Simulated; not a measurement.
# O3PdTl2, LDA with spin-orbit coupling: a self-consistent calculation at fixed positions

Program: an electronic-structure code (development build), plane waves with its own PAW datasets. The cell is a known structure type with other elements put in, at an estimated volume. It was generated, and needn't be a real material.

## Input

Lengths are in Å, energies in eV and positions fractional. Keys for the starting density, mixing and convergence are left out.

```yaml
crystal:
  lattice:
    - [0.0, 3.4539837, 0.0]
    - [3.88927, 0.0, 0.0]
    - [1.944635, 1.72699234, -6.26919032]
  atoms:
    - { symbol: O, position: [0.0, 0.5, 0.0] }
    - { symbol: Pd, position: [0.0, 0.0, 0.0], spin: 1, spin_axis: [0.28651, 0.25445, -0.92367] }
    - { symbol: O, position: [0.161, 0.161, 0.678] }
    - { symbol: O, position: [0.839, 0.839, 0.322] }
    - { symbol: Tl, position: [0.353, 0.353, 0.294] }
    - { symbol: Tl, position: [0.647, 0.647, 0.706] }
kpoints:
  mp_grid: { grid: [5, 5, 3], shift: [0.0, 0.5, 0.5] }
magnetization:
  noncollinear: true
  spin_orbit: true
scf:
  occupations: { method: fermi_dirac, width: 0.0757 }
hamiltonian:
  pseudopotentials: { kind: paw_fr }
  xc: lda
basis:
  ecutwfc: 420
```

## Result

- Free energy: -30868.3429 eV per cell, -5144.7238 eV per atom (its zero depends on the PAW datasets)
- Energy extrapolated to zero smearing: -30868.3117 eV per cell
- Valence electrons: 62
- k-points at the start of the run: 38
- Spin: spinor wavefunctions, with every site's spin moment under 0.01 μB

Electrons near each atom are the smooth valence density's integral over a sphere (radii in Å: O 0.95, Pd 1.40, Tl 1.40). The spheres may overlap, only waves up to 11 Å⁻¹ are summed, and the values aren't ionic charges.

| Atom | Electrons |
|---|---|
| O 1 | 5.66 |
| Pd 2 | 17.83 |
| O 3 | 5.51 |
| O 4 | 5.51 |
| Tl 5 | 11.20 |
| Tl 6 | 11.20 |

Long-wave Fourier components of the smooth valence density, as its integral over the cell times exp(-iG·r), in electrons:

| h k l | d, Å | Re | Im |
|---|---|---|---|
| 0 0 1 | 6.269 | 10.7 | 0.00 |
| 0 1 0 | 3.715 | 3.56 | 0.00 |
| 0 1 1 | 3.715 | 3.56 | 0.00 |
| 1 0 1 | 3.330 | 12.8 | 0.00 |
| 1 0 0 | 3.330 | 12.8 | 0.00 |
| 0 0 2 | 3.135 | -1.42 | 0.00 |
| 0 1 2 | 2.847 | 10.5 | 0.00 |
| 0 1 -1 | 2.847 | 10.5 | 0.00 |
| 1 0 2 | 2.663 | 17.6 | 0.00 |
| 1 0 -1 | 2.663 | 17.6 | 0.00 |
| 1 1 1 | 2.583 | 25.5 | 0.00 |
| 1 -1 0 | 2.583 | 25.5 | 0.00 |
| 1 1 2 | 2.388 | -0.39 | 0.00 |
| 1 -1 1 | 2.388 | -0.39 | 0.00 |

This state isn't known to be the ground state.
